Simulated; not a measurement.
# Sr2H2Ge2Ga2, PBE: a self-consistent calculation at fixed positions

Program: an electronic-structure code (development build), plane waves with its own PAW datasets. The cell is a known structure type with other elements put in, at an estimated volume, with no exact symmetry. It was generated, and needn't be a real material.

## Input

Lengths are in Å, energies in eV and positions fractional. Keys for the starting density, mixing and convergence are left out.

```yaml
crystal:
  lattice:
    - [4.30194072, -0.128635, -5.01469852]
    - [-2.12906315, 3.71601037, 0.11326834]
    - [4.20265978, 0.1219072, 4.93034174]
  atoms:
    - { symbol: Sr, position: [0.004859, 0.977413, 0.990396] }
    - { symbol: Sr, position: [0.511654, 0.993174, 0.499631] }
    - { symbol: H, position: [0.375397, 0.317431, 0.282106] }
    - { symbol: H, position: [0.880008, 0.353395, 0.79569] }
    - { symbol: Ge, position: [0.456479, 0.666432, 0.877388] }
    - { symbol: Ge, position: [0.947333, 0.684368, 0.375106] }
    - { symbol: Ga, position: [0.060095, 0.364598, 0.61685] }
    - { symbol: Ga, position: [0.539118, 0.298554, 0.105708] }
kpoints:
  mp_grid: { grid: [3, 5, 3], shift: [0.5, 0.0, 0.5] }
magnetization:
  spin_polarized: false
scf:
  occupations: { method: gaussian, width: 0.1752 }
  lower_state_search: "off"
hamiltonian:
  pseudopotentials: { kind: paw }
  xc: pbe
basis:
  ecutwfc: 420
```

## Result

- Free energy: -23279.8029 eV per cell, -2909.9754 eV per atom (its zero depends on the PAW datasets)
- Energy extrapolated to zero smearing: -23279.8018 eV per cell
- Valence electrons: 76
- k-points at the start of the run: 23
- Spin: not polarised

Electrons near each atom are the smooth valence density's integral over a sphere (radii in Å: Sr 1.40, H 0.66, Ge 1.40, Ga 1.40). The spheres may overlap, only waves up to 11 Å⁻¹ are summed, and the values aren't ionic charges.

| Atom | Electrons |
|---|---|
| Sr 1 | 8.10 |
| Sr 2 | 8.05 |
| H 3 | 0.68 |
| H 4 | 0.68 |
| Ge 5 | 13.05 |
| Ge 6 | 12.99 |
| Ga 7 | 12.18 |
| Ga 8 | 12.22 |

Long-wave Fourier components of the smooth valence density, as its integral over the cell times exp(-iG·r), in electrons:

| h k l | d, Å | Re | Im |
|---|---|---|---|
| 0 0 1 | 5.944 | 0.71 | 0.93 |
| 1 0 0 | 5.901 | -0.61 | -0.44 |
| 1 0 -1 | 4.967 | -26.3 | 0.49 |
| 1 -1 0 | 4.007 | -1.08 | -1.42 |
| 0 1 -1 | 3.855 | 2.14 | 1.44 |
| 0 1 0 | 3.711 | -8.91 | 1.90 |
| 1 -1 1 | 3.691 | -11.5 | -2.56 |
| 1 0 1 | 3.688 | -10.3 | -1.03 |
| 1 -1 -1 | 3.047 | 39.3 | 0.00 |
| 1 0 -2 | 3.030 | 0.27 | -0.24 |
| 2 -1 0 | 3.024 | 12.4 | -3.67 |
| 2 0 -1 | 3.012 | -0.26 | 0.95 |
| 0 0 2 | 2.972 | 11.1 | 2.78 |
| 2 0 0 | 2.950 | 39.3 | 0.91 |

This state isn't known to be the ground state.
